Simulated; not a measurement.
# Sn2S2Pd3, PBE: a self-consistent calculation at fixed positions

Program: an electronic-structure code (development build), plane waves with its own PAW datasets. The cell is a known structure type with other elements put in, then strained and with its atoms displaced. It was generated, and needn't be a real material.

## Input

Lengths are in Å, energies in eV and positions fractional. Keys for the starting density, mixing and convergence are left out.

```yaml
crystal:
  lattice:
    - [5.810499, -0.252894, -0.035412]
    - [2.624829, 4.666603, -0.014984]
    - [2.743686, 1.453088, 4.603296]
  atoms:
    - { symbol: Sn, position: [0.52747, 0.491847, 0.517286] }
    - { symbol: S, position: [0.229573, 0.187098, 0.196173] }
    - { symbol: S, position: [0.752704, 0.834861, 0.799174] }
    - { symbol: Sn, position: [0.055772, 0.013623, 0.970654] }
    - { symbol: Pd, position: [0.042206, 0.474254, 0.503825] }
    - { symbol: Pd, position: [0.531228, 0.001481, 0.468709] }
    - { symbol: Pd, position: [0.472156, 0.515353, 0.980751] }
kpoints:
  mp_grid: { grid: [4, 4, 4], shift: [0.5, 0.0, 0.0] }
magnetization:
  spin_polarized: false
scf:
  occupations: { method: fermi_dirac, width: 0.0137 }
  lower_state_search: "off"
hamiltonian:
  pseudopotentials: { kind: paw }
  xc: pbe
basis:
  ecutwfc: 420
```

## Result

- Free energy: -34773.0583 eV per cell, -4967.5798 eV per atom (its zero depends on the PAW datasets)
- Energy extrapolated to zero smearing: -34773.0573 eV per cell
- Valence electrons: 94
- k-points at the start of the run: 32
- Spin: not polarised

Electrons near each atom are the smooth valence density's integral over a sphere (radii in Å: Sn 1.40, S 1.32, Pd 1.40). The spheres may overlap, only waves up to 11 Å⁻¹ are summed, and the values aren't ionic charges.

| Atom | Electrons |
|---|---|
| Sn 1 | 12.27 |
| S 2 | 5.53 |
| S 3 | 5.35 |
| Sn 4 | 12.24 |
| Pd 5 | 17.41 |
| Pd 6 | 17.54 |
| Pd 7 | 17.62 |

Long-wave Fourier components of the smooth valence density, as its integral over the cell times exp(-iG·r), in electrons:

| h k l | d, Å | Re | Im |
|---|---|---|---|
| 1 0 0 | 4.885 | -14.9 | -5.48 |
| 0 0 1 | 4.620 | -12.1 | 2.46 |
| 0 1 0 | 4.522 | -10.7 | -2.76 |
| 1 1 1 | 4.457 | 37.1 | 0.69 |
| 1 0 1 | 4.121 | -0.32 | -5.04 |
| 1 1 0 | 3.948 | -1.13 | 0.06 |
| 0 1 1 | 3.924 | 0.76 | -0.32 |
| 1 -1 0 | 2.918 | 9.24 | 6.71 |
| 1 0 -1 | 2.903 | 7.46 | -6.54 |
| 2 1 1 | 2.892 | 5.40 | -13.6 |
| 0 1 -1 | 2.811 | 8.65 | 5.54 |
| 1 1 2 | 2.771 | 5.11 | 0.15 |
| 1 2 1 | 2.677 | 4.48 | -5.46 |
| 2 0 1 | 2.542 | -11.3 | 11.2 |

This state isn't known to be the ground state.
